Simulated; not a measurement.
# Eu3Rh3Tl3, a composed functional: a self-consistent calculation at fixed positions

Program: an electronic-structure code (development build), plane waves with its own PAW datasets. The cell is a known structure type with other elements put in, at an estimated volume. It was generated, and needn't be a real material.

## Input

Lengths are in Å, energies in eV and positions fractional. Keys for the starting density, mixing and convergence are left out.

```yaml
crystal:
  lattice:
    - [3.976163, 6.886917, 0.0]
    - [-3.976163, 6.886917, 0.0]
    - [0.0, 0.0, 4.016857]
  atoms:
    - { symbol: Eu, position: [0.585, 0.415, 0.5] }
    - { symbol: Eu, position: [0.415, 0.0, 0.5] }
    - { symbol: Eu, position: [0.0, 0.585, 0.5] }
    - { symbol: Rh, position: [0.0, 0.0, 0.5] }
    - { symbol: Rh, position: [0.3333, 0.3334, 0.0] }
    - { symbol: Rh, position: [0.6667, 0.6666, 0.0] }
    - { symbol: Tl, position: [0.245, 0.755, 0.0] }
    - { symbol: Tl, position: [0.755, 0.0, 0.0] }
    - { symbol: Tl, position: [0.0, 0.245, 0.0] }
kpoints:
  mp_grid: { grid: [3, 3, 5], shift: [0.0, 0.0, 0.0] }
magnetization:
  spin_polarized: false
scf:
  occupations: { method: fermi_dirac, width: 0.1149 }
  lower_state_search: "off"
hamiltonian:
  pseudopotentials: { kind: paw }
  xc: { exchange: { rpbe: 0.29, rpw86: 0.71 }, correlation: lda }
basis:
  ecutwfc: 420
```

## Result

- Free energy: -80914.3972 eV per cell, -8990.4886 eV per atom (its zero depends on the PAW datasets)
- Energy extrapolated to zero smearing: -80913.6618 eV per cell
- Valence electrons: 141
- k-points at the start of the run: 12
- Spin: not polarised

Electrons near each atom are the smooth valence density's integral over a sphere (radii in Å: Eu 1.40, Rh 1.40, Tl 1.40). The spheres may overlap, only waves up to 11 Å⁻¹ are summed, and the values aren't ionic charges.

| Atom | Electrons |
|---|---|
| Eu 1 | 14.76 |
| Eu 2 | 14.76 |
| Eu 3 | 14.76 |
| Rh 4 | 16.29 |
| Rh 5 | 16.19 |
| Rh 6 | 16.19 |
| Tl 7 | 11.43 |
| Tl 8 | 11.42 |
| Tl 9 | 11.43 |

Long-wave Fourier components of the smooth valence density, as its integral over the cell times exp(-iG·r), in electrons:

| h k l | d, Å | Re | Im |
|---|---|---|---|
| 1 0 0 | 6.887 | 1.31 | 0.00 |
| 1 1 0 | 6.887 | 1.31 | 0.00 |
| 0 1 0 | 6.887 | 1.29 | 0.00 |
| 0 0 1 | 4.017 | 4.13 | 0.00 |
| 2 1 0 | 3.976 | 16.2 | 5.26 |
| 1 2 0 | 3.976 | 16.2 | -5.26 |
| 1 -1 0 | 3.976 | 16.2 | -5.26 |
| 1 0 1 | 3.470 | -7.86 | 0.00 |
| 1 0 -1 | 3.470 | -7.86 | 0.00 |
| 1 1 1 | 3.470 | -7.86 | 0.00 |
| 1 1 -1 | 3.470 | -7.86 | 0.00 |
| 0 1 1 | 3.470 | -7.88 | 0.00 |
| 0 1 -1 | 3.470 | -7.88 | 0.00 |
| 2 0 0 | 3.443 | 13.2 | 0.00 |

A later search on this cell and these settings reached a state 26 meV per atom lower, so the state above isn't the ground state.
